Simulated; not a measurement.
# HgIBi, PBEsol: a self-consistent calculation at fixed positions

Program: an electronic-structure code (development build), plane waves with its own PAW datasets. The cell is a known structure type with other elements put in, at an estimated volume. It was generated, and needn't be a real material.

## Input

Lengths are in Å, energies in eV and positions fractional. Keys for the starting density, mixing and convergence are left out.

```yaml
crystal:
  lattice:
    - [4.318973, 0.0, 0.0]
    - [-2.159486, 3.740344, 0.0]
    - [0.0, 0.0, 6.792494]
  atoms:
    - { symbol: Hg, position: [0.6667, 0.3333, 0.4227] }
    - { symbol: I, position: [0.3333, 0.6667, 0.7214] }
    - { symbol: Bi, position: [0.0, 0.0, 0.0] }
kpoints:
  mp_grid: { grid: [5, 5, 3], shift: [0.0, 0.0, 0.5] }
magnetization:
  spin_polarized: false
scf:
  occupations: { method: fermi_dirac }
  lower_state_search: "off"
hamiltonian:
  pseudopotentials: { kind: paw }
  xc: pbesol
basis:
  ecutwfc: 420
```

## Result

- Free energy: -33341.2694 eV per cell, -11113.7565 eV per atom (its zero depends on the PAW datasets)
- Energy extrapolated to zero smearing: -33341.2440 eV per cell
- Valence electrons: 52
- k-points at the start of the run: 24
- Spin: not polarised

Electrons near each atom are the smooth valence density's integral over a sphere (radii in Å: Hg 1.40, I 1.40, Bi 1.40). The spheres may overlap, only waves up to 11 Å⁻¹ are summed, and the values aren't ionic charges.

| Atom | Electrons |
|---|---|
| Hg 1 | 18.47 |
| I 2 | 15.03 |
| Bi 3 | 12.64 |

Long-wave Fourier components of the smooth valence density, as its integral over the cell times exp(-iG·r), in electrons:

| h k l | d, Å | Re | Im |
|---|---|---|---|
| 0 0 1 | 6.793 | -5.79 | 6.34 |
| 1 0 0 | 3.740 | -3.68 | 2.40 |
| 0 1 0 | 3.740 | -3.68 | -2.40 |
| 1 -1 0 | 3.740 | -3.69 | -2.40 |
| 0 0 2 | 3.396 | 6.21 | 7.44 |
| 1 0 1 | 3.276 | 30.1 | -10.8 |
| 1 0 -1 | 3.276 | 0.79 | -6.41 |
| 0 1 1 | 3.276 | 0.79 | 6.41 |
| 0 1 -1 | 3.276 | 30.1 | 10.8 |
| 1 -1 1 | 3.276 | 0.81 | 6.41 |
| 1 -1 -1 | 3.276 | 30.1 | 10.8 |
| 1 0 2 | 2.514 | -2.74 | 9.24 |
| 1 0 -2 | 2.514 | 17.4 | 14.9 |
| 0 1 2 | 2.514 | 17.4 | -14.9 |

This state isn't known to be the ground state.
